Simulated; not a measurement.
# P3Mo, a composed functional: a self-consistent calculation at fixed positions

Program: an electronic-structure code (development build), plane waves with its own PAW datasets. The cell is a known structure type with other elements put in, at an estimated volume. It was generated, and needn't be a real material.

## Input

Lengths are in Å, energies in eV and positions fractional. Keys for the starting density, mixing and convergence are left out.

```yaml
crystal:
  lattice:
    - [4.392823, 0.0, 0.0]
    - [0.0, 4.392823, 0.0]
    - [0.0, 0.0, 4.392823]
  atoms:
    - { symbol: P, position: [0.5, 0.0, 0.0] }
    - { symbol: P, position: [0.0, 0.5, 0.0] }
    - { symbol: P, position: [0.0, 0.0, 0.5] }
    - { symbol: Mo, position: [0.0, 0.0, 0.0] }
kpoints:
  mp_grid: { grid: [4, 4, 4], shift: [0.0, 0.0, 0.0] }
magnetization:
  spin_polarized: false
scf:
  occupations: { method: fermi_dirac }
  lower_state_search: "off"
hamiltonian:
  pseudopotentials: { kind: paw }
  xc: { exchange: r2scan, correlation: pbe }
basis:
  ecutwfc: 500
```

## Result

- Free energy: -7240.6924 eV per cell, -1810.1731 eV per atom (its zero depends on the PAW datasets)
- Energy extrapolated to zero smearing: -7240.6308 eV per cell
- Valence electrons: 29
- k-points at the start of the run: 10
- Spin: not polarised

Electrons near each atom are the smooth valence density's integral over a sphere (radii in Å: P 1.39, Mo 1.40). The spheres may overlap, only waves up to 11 Å⁻¹ are summed, and the values aren't ionic charges.

| Atom | Electrons |
|---|---|
| P 1 | 4.82 |
| P 2 | 4.82 |
| P 3 | 4.82 |
| Mo 4 | 13.92 |

Long-wave Fourier components of the smooth valence density, as its integral over the cell times exp(-iG·r), in electrons:

| h k l | d, Å | Re | Im |
|---|---|---|---|
| 0 0 1 | 4.393 | 13.5 | 0.00 |
| 0 1 0 | 4.393 | 13.5 | 0.00 |
| 1 0 0 | 4.393 | 13.5 | 0.00 |
| 0 1 1 | 3.106 | 6.22 | 0.00 |
| 0 1 -1 | 3.106 | 6.22 | 0.00 |
| 1 0 1 | 3.106 | 6.22 | 0.00 |
| 1 0 -1 | 3.106 | 6.22 | 0.00 |
| 1 1 0 | 3.106 | 6.22 | 0.00 |
| 1 -1 0 | 3.106 | 6.22 | 0.00 |
| 1 1 1 | 2.536 | 3.05 | 0.00 |
| 1 1 -1 | 2.536 | 3.05 | 0.00 |
| 1 -1 1 | 2.536 | 3.05 | 0.00 |
| 1 -1 -1 | 2.536 | 3.05 | 0.00 |
| 0 0 2 | 2.196 | 6.80 | 0.00 |

This state isn't known to be the ground state.
